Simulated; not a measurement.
# Co2Sc4, PBE with spin-orbit coupling: a self-consistent calculation at fixed positions

Program: an electronic-structure code (development build), plane waves with its own PAW datasets. The cell is strained, with displaced atoms. It was generated, and needn't be a real material.

## Input

Lengths are in Å, energies in eV and positions fractional. Keys for the starting density, mixing and convergence are left out.

```yaml
crystal:
  lattice:
    - [-3.03257, 3.082958, 2.834144]
    - [3.059702, -3.032024, 2.807127]
    - [3.043724, 3.043178, -2.77633]
  atoms:
    - { symbol: Co, position: [0.243488, 0.248571, 0.990887], spin: 3, spin_axis: [0.59426, 0.59416, -0.54206] }
    - { symbol: Co, position: [0.748092, 0.752008, 0.995268], spin: 3, spin_axis: [0.59426, 0.59416, -0.54206] }
    - { symbol: Sc, position: [0.670074, 0.177978, 0.862752] }
    - { symbol: Sc, position: [0.180261, 0.337642, 0.500526] }
    - { symbol: Sc, position: [0.323216, 0.828005, 0.151418] }
    - { symbol: Sc, position: [0.805011, 0.660309, 0.496667] }
kpoints:
  mp_grid: { grid: [4, 4, 4], shift: [0.0, 0.5, 0.0] }
magnetization:
  noncollinear: true
  spin_orbit: true
scf:
  occupations: { method: gaussian, width: 0.1124 }
hamiltonian:
  pseudopotentials: { kind: paw_fr }
  xc: pbe
basis:
  ecutwfc: 420
```

## Result

- Free energy: -18797.6107 eV per cell, -3132.9351 eV per atom (its zero depends on the PAW datasets)
- Energy extrapolated to zero smearing: -18797.5850 eV per cell
- Valence electrons: 78
- k-points at the start of the run: 64
- Spin: spinor wavefunctions, with every site's spin moment under 0.01 μB

Electrons near each atom are the smooth valence density's integral over a sphere (radii in Å: Co 1.39, Sc 1.40). The spheres may overlap, only waves up to 11 Å⁻¹ are summed, and the values aren't ionic charges.

| Atom | Electrons |
|---|---|
| Co 1 | 16.80 |
| Co 2 | 16.81 |
| Sc 3 | 9.74 |
| Sc 4 | 9.71 |
| Sc 5 | 9.71 |
| Sc 6 | 9.71 |

Long-wave Fourier components of the smooth valence density, as its integral over the cell times exp(-iG·r), in electrons:

| h k l | d, Å | Re | Im |
|---|---|---|---|
| 0 0 1 | 4.331 | 23.0 | 0.69 |
| 1 -1 0 | 4.316 | 22.5 | 0.55 |
| 1 0 0 | 4.188 | -0.90 | 0.14 |
| 0 1 0 | 4.163 | -0.90 | -0.20 |
| 1 0 -1 | 4.122 | 0.33 | 0.20 |
| 0 1 -1 | 4.112 | 1.47 | -0.19 |
| 1 -1 1 | 3.063 | 10.0 | 1.50 |
| 1 -1 -1 | 3.052 | 10.2 | -1.30 |
| 1 1 -1 | 2.820 | -0.71 | 1.55 |
| 1 0 1 | 2.486 | -13.8 | 0.07 |
| 0 1 1 | 2.478 | 16.6 | -0.54 |
| 2 -1 0 | 2.472 | 15.6 | 1.20 |
| 1 -2 0 | 2.456 | -15.0 | -0.62 |
| 2 -1 -1 | 2.455 | -14.3 | -1.23 |

This state isn't known to be the ground state.
